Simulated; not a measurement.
# Rb4O4C6, PBE: a self-consistent calculation at fixed positions

Program: an electronic-structure code (development build), plane waves with its own PAW datasets. The cell is a known structure type with other elements put in, then strained and with its atoms displaced. It was generated, and needn't be a real material.

## Input

Lengths are in Å, energies in eV and positions fractional. Keys for the starting density, mixing and convergence are left out.

```yaml
crystal:
  lattice:
    - [4.032391, 4.234249, 3.660256]
    - [4.036748, -4.238838, 3.66076]
    - [1.578254, -0.000377, -7.320856]
  atoms:
    - { symbol: Rb, position: [0.058904, 0.813664, 0.747602] }
    - { symbol: Rb, position: [0.683194, 0.433997, 0.750617] }
    - { symbol: Rb, position: [0.93775, 0.210485, 0.266478] }
    - { symbol: Rb, position: [0.287737, 0.569037, 0.239442] }
    - { symbol: O, position: [0.744763, 0.051833, 0.846518] }
    - { symbol: O, position: [0.425457, 0.772445, 0.652054] }
    - { symbol: O, position: [0.281113, 0.926769, 0.188324] }
    - { symbol: O, position: [0.544187, 0.212792, 0.312021] }
    - { symbol: C, position: [0.508965, 0.958405, 0.734004] }
    - { symbol: C, position: [0.495828, 0.986131, 0.233616] }
    - { symbol: C, position: [0.299153, 0.195526, 0.778378] }
    - { symbol: C, position: [0.696926, 0.79379, 0.237668] }
    - { symbol: C, position: [0.142803, 0.385645, 0.775275] }
    - { symbol: C, position: [0.862746, 0.625812, 0.2406] }
kpoints:
  mp_grid: { grid: [3, 3, 3], shift: [0.5, 0.0, 0.0] }
magnetization:
  spin_polarized: false
scf:
  occupations: { method: fermi_dirac }
  lower_state_search: "off"
hamiltonian:
  pseudopotentials: { kind: paw }
  xc: pbe
basis:
  ecutwfc: 420
```

## Result

- Free energy: -16835.2727 eV per cell, -1202.5195 eV per atom (its zero depends on the PAW datasets)
- Energy extrapolated to zero smearing: -16835.2727 eV per cell
- Valence electrons: 84
- k-points at the start of the run: 14
- Spin: not polarised

Electrons near each atom are the smooth valence density's integral over a sphere (radii in Å: Rb 1.40, O 0.95, C 1.06). The spheres may overlap, only waves up to 11 Å⁻¹ are summed, and the values aren't ionic charges.

| Atom | Electrons |
|---|---|
| Rb 1 | 7.50 |
| Rb 2 | 7.48 |
| Rb 3 | 7.49 |
| Rb 4 | 7.51 |
| O 5 | 5.48 |
| O 6 | 5.76 |
| O 7 | 5.61 |
| O 8 | 5.59 |
| C 9 | 3.93 |
| C 10 | 3.91 |
| C 11 | 3.63 |
| C 12 | 3.90 |
| C 13 | 3.60 |
| C 14 | 3.73 |

Long-wave Fourier components of the smooth valence density, as its integral over the cell times exp(-iG·r), in electrons:

| h k l | d, Å | Re | Im |
|---|---|---|---|
| 0 0 1 | 6.482 | 1.39 | -1.33 |
| 0 1 0 | 6.306 | 7.46 | 1.86 |
| 1 0 0 | 6.300 | -7.29 | -1.23 |
| 0 1 -1 | 5.540 | 5.37 | -1.07 |
| 1 0 -1 | 5.539 | 6.24 | 0.00 |
| 1 1 -1 | 5.270 | -0.39 | -0.01 |
| 1 1 0 | 4.715 | 3.00 | -0.30 |
| 1 -1 0 | 4.237 | -12.5 | 1.17 |
| 0 1 1 | 3.913 | 0.70 | -0.95 |
| 1 0 1 | 3.910 | 1.14 | 1.52 |
| 1 1 -2 | 3.660 | 14.2 | 1.23 |
| 1 -1 -1 | 3.547 | -1.58 | -2.73 |
| 1 -1 1 | 3.545 | 3.49 | 3.46 |
| 1 0 -2 | 3.379 | 12.0 | -1.86 |

This state isn't known to be the ground state.
